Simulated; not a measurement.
# Li3Te2O4, PBE: a self-consistent calculation at fixed positions

Program: an electronic-structure code (development build), plane waves with its own PAW datasets. The cell is a known structure type with other elements put in, then strained and with its atoms displaced. It was generated, and needn't be a real material.

## Input

Lengths are in Å, energies in eV and positions fractional. Keys for the starting density, mixing and convergence are left out.

```yaml
crystal:
  lattice:
    - [0.038331, 3.19071, -0.038275]
    - [5.612768, -1.526738, -0.151822]
    - [-1.396064, 1.662856, -7.048975]
  atoms:
    - { symbol: Li, position: [0.946516, 0.489851, 0.472106] }
    - { symbol: Li, position: [0.347324, 0.581261, 0.880531] }
    - { symbol: Li, position: [0.57124, 0.394996, 0.138196] }
    - { symbol: Te, position: [0.16269, 0.04323, 0.73349] }
    - { symbol: Te, position: [0.892391, 0.95206, 0.244987] }
    - { symbol: O, position: [0.561636, 0.753607, 0.660123] }
    - { symbol: O, position: [0.444816, 0.189595, 0.3458] }
    - { symbol: O, position: [0.29606, 0.679517, 0.140412] }
    - { symbol: O, position: [0.726775, 0.261169, 0.788095] }
kpoints:
  mp_grid: { grid: [6, 3, 3], shift: [0.0, 0.0, 0.5] }
magnetization:
  spin_polarized: false
scf:
  occupations: { method: fermi_dirac }
  lower_state_search: "off"
hamiltonian:
  pseudopotentials: { kind: paw }
  xc: pbe
basis:
  ecutwfc: 420
```

## Result

- Free energy: -16842.9265 eV per cell, -1871.4363 eV per atom (its zero depends on the PAW datasets)
- Energy extrapolated to zero smearing: -16842.8951 eV per cell
- Valence electrons: 65
- k-points at the start of the run: 28
- Spin: not polarised

Electrons near each atom are the smooth valence density's integral over a sphere (radii in Å: Li 1.40, Te 1.40, O 0.95). The spheres may overlap, only waves up to 11 Å⁻¹ are summed, and the values aren't ionic charges.

| Atom | Electrons |
|---|---|
| Li 1 | 2.49 |
| Li 2 | 3.27 |
| Li 3 | 2.88 |
| Te 4 | 14.24 |
| Te 5 | 14.13 |
| O 6 | 5.58 |
| O 7 | 5.66 |
| O 8 | 5.64 |
| O 9 | 5.74 |

Long-wave Fourier components of the smooth valence density, as its integral over the cell times exp(-iG·r), in electrons:

| h k l | d, Å | Re | Im |
|---|---|---|---|
| 0 0 1 | 7.068 | -1.31 | 0.54 |
| 0 1 0 | 5.553 | 18.4 | -0.04 |
| 0 1 -1 | 4.773 | -9.41 | 1.97 |
| 0 1 1 | 4.049 | 1.15 | 2.43 |
| 0 0 2 | 3.534 | -28.0 | -4.62 |
| 0 1 -2 | 3.238 | -32.2 | 2.66 |
| 1 0 0 | 3.033 | 0.82 | -1.94 |
| 1 -1 1 | 3.017 | 1.22 | 1.24 |
| 1 0 1 | 3.002 | 5.11 | -3.86 |
| 1 -1 0 | 2.934 | 8.51 | -1.41 |
| 0 1 2 | 2.778 | -6.78 | 2.55 |
| 0 2 0 | 2.777 | 3.54 | -4.66 |
| 0 2 -1 | 2.746 | -5.87 | 2.63 |
| 1 -1 2 | 2.639 | -5.35 | -0.66 |

This state isn't known to be the ground state.
